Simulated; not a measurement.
# Si4Ce3PrIr4, PBE: a self-consistent calculation at fixed positions

Program: an electronic-structure code (development build), plane waves with its own PAW datasets. The cell is a crystal's, with a point defect. It was generated, and needn't be a real material.

## Input

Lengths are in Å, energies in eV and positions fractional. Keys for the starting density, mixing and convergence are left out.

```yaml
crystal:
  lattice:
    - [6.464186, 0.074236, 0.103503]
    - [0.074236, 6.334554, 0.142683]
    - [0.103503, 0.142683, 6.474184]
  atoms:
    - { symbol: Si, position: [0.904481, 0.922395, 0.930153] }
    - { symbol: Si, position: [0.591519, 0.076019, 0.39866] }
    - { symbol: Si, position: [0.424891, 0.581201, 0.116316] }
    - { symbol: Si, position: [0.119693, 0.405705, 0.583219] }
    - { symbol: Ce, position: [0.622927, 0.602554, 0.601321] }
    - { symbol: Ce, position: [0.886604, 0.376984, 0.132742] }
    - { symbol: Ce, position: [0.120917, 0.857545, 0.391081] }
    - { symbol: Pr, position: [0.372108, 0.115683, 0.886723] }
    - { symbol: Ir, position: [0.315333, 0.344679, 0.289771] }
    - { symbol: Ir, position: [0.17839, 0.664461, 0.801304] }
    - { symbol: Ir, position: [0.827814, 0.189118, 0.661666] }
    - { symbol: Ir, position: [0.674947, 0.819157, 0.182681] }
kpoints:
  mp_grid: { grid: [3, 3, 3], shift: [0.5, 0.0, 0.0] }
magnetization:
  spin_polarized: false
scf:
  occupations: { method: fermi_dirac }
  lower_state_search: "off"
hamiltonian:
  pseudopotentials: { kind: paw }
  xc: pbe
basis:
  ecutwfc: 420
```

## Result

- Free energy: -76953.9511 eV per cell, -6412.8293 eV per atom (its zero depends on the PAW datasets)
- Energy extrapolated to zero smearing: -76953.3838 eV per cell
- Valence electrons: 133
- k-points at the start of the run: 14
- Spin: not polarised

Electrons near each atom are the smooth valence density's integral over a sphere (radii in Å: Si 1.40, Ce 1.40, Pr 1.40, Ir 1.40). The spheres may overlap, only waves up to 11 Å⁻¹ are summed, and the values aren't ionic charges.

| Atom | Electrons |
|---|---|
| Si 1 | 3.68 |
| Si 2 | 3.70 |
| Si 3 | 4.56 |
| Si 4 | 3.98 |
| Ce 5 | 9.30 |
| Ce 6 | 9.28 |
| Ce 7 | 9.29 |
| Pr 8 | 10.35 |
| Ir 9 | 16.48 |
| Ir 10 | 16.07 |
| Ir 11 | 16.06 |
| Ir 12 | 16.35 |

Long-wave Fourier components of the smooth valence density, as its integral over the cell times exp(-iG·r), in electrons:

| h k l | d, Å | Re | Im |
|---|---|---|---|
| 0 0 1 | 6.467 | -1.43 | -2.80 |
| 1 0 0 | 6.460 | 0.21 | -2.04 |
| 0 1 0 | 6.329 | -4.56 | -0.55 |
| 1 0 1 | 4.644 | -0.97 | 8.03 |
| 0 1 1 | 4.626 | 3.39 | 7.12 |
| 1 1 0 | 4.572 | -0.45 | 10.3 |
| 1 0 -1 | 4.501 | -4.88 | -13.9 |
| 1 -1 0 | 4.472 | -0.84 | 12.4 |
| 0 1 -1 | 4.427 | 1.04 | 4.00 |
| 1 1 1 | 3.832 | -13.8 | 25.8 |
| 1 -1 -1 | 3.695 | -7.95 | 25.3 |
| 1 -1 1 | 3.662 | -0.58 | -27.8 |
| 1 1 -1 | 3.642 | -15.4 | -23.6 |
| 0 0 2 | 3.233 | -25.0 | -5.23 |

This state isn't known to be the ground state.
